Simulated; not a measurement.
# F8K2Au2, r2SCAN: a self-consistent calculation at fixed positions

Program: an electronic-structure code (development build), plane waves with its own PAW datasets. The cell is strained, with displaced atoms. It was generated, and needn't be a real material.

## Input

Lengths are in Å, energies in eV and positions fractional. Keys for the starting density, mixing and convergence are left out.

```yaml
crystal:
  lattice:
    - [-0.012741, 5.973427, 0.03368]
    - [5.952755, -0.012741, -0.054582]
    - [3.021855, 2.94835, -5.724718]
  atoms:
    - { symbol: F, position: [0.784629, 0.289365, 0.757262] }
    - { symbol: F, position: [0.283109, 0.45325, 0.76994] }
    - { symbol: F, position: [0.457759, 0.950767, 0.760494] }
    - { symbol: F, position: [0.950206, 0.782403, 0.761552] }
    - { symbol: F, position: [0.718967, 0.550389, 0.239358] }
    - { symbol: F, position: [0.207449, 0.711563, 0.237909] }
    - { symbol: F, position: [0.04626, 0.206352, 0.232] }
    - { symbol: F, position: [0.550717, 0.063102, 0.225235] }
    - { symbol: K, position: [0.254585, 0.245812, 0.504619] }
    - { symbol: K, position: [0.751377, 0.750241, 0.490708] }
    - { symbol: Au, position: [0.50188, 0.999722, 0.998774] }
    - { symbol: Au, position: [0.999544, 0.500184, 0.998931] }
kpoints:
  mp_grid: { grid: [4, 4, 3], shift: [0.0, 0.0, 0.5] }
magnetization:
  spin_polarized: false
scf:
  occupations: { method: cold, width: 0.0564 }
  lower_state_search: "off"
hamiltonian:
  pseudopotentials: { kind: paw }
  xc: r2scan
basis:
  ecutwfc: 500
```

## Result

- Free energy: -35890.2938 eV per cell, -2990.8578 eV per atom (its zero depends on the PAW datasets)
- Energy extrapolated to zero smearing: -35890.2938 eV per cell
- Valence electrons: 112
- k-points at the start of the run: 26
- Spin: not polarised

Electrons near each atom are the smooth valence density's integral over a sphere (radii in Å: F 0.96, K 1.40, Au 1.40). The spheres may overlap, only waves up to 11 Å⁻¹ are summed, and the values aren't ionic charges.

| Atom | Electrons |
|---|---|
| F 1 | 6.70 |
| F 2 | 6.71 |
| F 3 | 6.71 |
| F 4 | 6.72 |
| F 5 | 6.70 |
| F 6 | 6.69 |
| F 7 | 6.72 |
| F 8 | 6.72 |
| K 9 | 7.85 |
| K 10 | 7.86 |
| Au 11 | 18.09 |
| Au 12 | 18.15 |

Long-wave Fourier components of the smooth valence density, as the integral over the cell of the density times exp(-iG·r), in electrons:

| h k l | d, Å | Re | Im |
|---|---|---|---|
| 0 0 1 | 5.713 | 22.3 | 0.07 |
| 0 1 1 | 5.319 | 0.12 | -0.57 |
| 1 0 0 | 5.318 | 0.35 | 0.81 |
| 1 0 1 | 5.269 | 0.43 | -0.80 |
| 0 1 0 | 5.240 | -0.09 | -0.21 |
| 1 -1 0 | 4.225 | -28.3 | -0.95 |
| 1 1 1 | 4.207 | -27.9 | -0.15 |
| 1 -1 -1 | 3.431 | -36.8 | 1.62 |
| 1 1 2 | 3.396 | -37.8 | -0.84 |
| 1 1 0 | 3.380 | -37.3 | 1.03 |
| 1 -1 1 | 3.364 | -38.0 | 0.15 |
| 0 1 2 | 3.235 | -1.38 | -1.54 |
| 1 0 -1 | 3.228 | -0.56 | 0.33 |
| 1 0 2 | 3.195 | -0.69 | -0.23 |

This state isn't known to be the ground state.
